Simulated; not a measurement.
# Ga2Ru2, PBE: a self-consistent calculation at fixed positions

Program: an electronic-structure code (development build), plane waves with its own PAW datasets. The cell is strained, with displaced atoms. It was generated, and needn't be a real material.

## Input

Lengths are in Å, energies in eV and positions fractional. Keys for the starting density, mixing and convergence are left out.

```yaml
crystal:
  lattice:
    - [6.042688, 0.0047, -0.001201]
    - [0.00235, 3.021398, 0.003516]
    - [-0.000601, 0.003516, 3.028058]
  atoms:
    - { symbol: Ga, position: [0.973093, 0.001182, 0.033435] }
    - { symbol: Ga, position: [0.516857, 0.006763, 0.097595] }
    - { symbol: Ru, position: [0.256137, 0.507601, 0.478205] }
    - { symbol: Ru, position: [0.71955, 0.440926, 0.495256] }
kpoints:
  mp_grid: { grid: [3, 6, 6], shift: [0.0, 0.0, 0.5] }
magnetization:
  spin_polarized: false
scf:
  occupations: { method: fermi_dirac }
  lower_state_search: "off"
hamiltonian:
  pseudopotentials: { kind: paw }
  xc: pbe
basis:
  ecutwfc: 420
```

## Result

- Free energy: -19323.2195 eV per cell, -4830.8049 eV per atom (its zero depends on the PAW datasets)
- Energy extrapolated to zero smearing: -19323.1498 eV per cell
- Valence electrons: 58
- k-points at the start of the run: 54
- Spin: not polarised

Electrons near each atom are the smooth valence density's integral over a sphere (radii in Å: Ga 1.40, Ru 1.40). The spheres may overlap, only waves up to 11 Å⁻¹ are summed, and the values aren't ionic charges.

| Atom | Electrons |
|---|---|
| Ga 1 | 12.32 |
| Ga 2 | 12.95 |
| Ru 3 | 15.18 |
| Ru 4 | 15.61 |

Long-wave Fourier components of the smooth valence density, as the integral over the cell of the density times exp(-iG·r), in electrons:

| h k l | d, Å | Re | Im |
|---|---|---|---|
| 1 0 0 | 6.043 | -3.33 | 2.96 |
| 0 0 1 | 3.028 | -3.10 | -8.89 |
| 0 1 0 | 3.021 | -0.59 | -3.58 |
| 2 0 0 | 3.021 | -1.26 | -1.81 |
| 1 0 -1 | 2.708 | 3.42 | -1.07 |
| 1 0 1 | 2.707 | 3.20 | 5.46 |
| 1 1 0 | 2.704 | 5.45 | 3.94 |
| 1 -1 0 | 2.701 | -1.80 | 2.15 |
| 0 1 1 | 2.141 | 25.2 | -2.95 |
| 2 0 -1 | 2.139 | 25.2 | 7.50 |
| 2 0 1 | 2.138 | 24.4 | -1.47 |
| 2 1 0 | 2.138 | 24.9 | 4.11 |
| 0 1 -1 | 2.136 | 25.6 | 6.38 |
| 2 -1 0 | 2.135 | 26.8 | 1.12 |

This state isn't known to be the ground state.
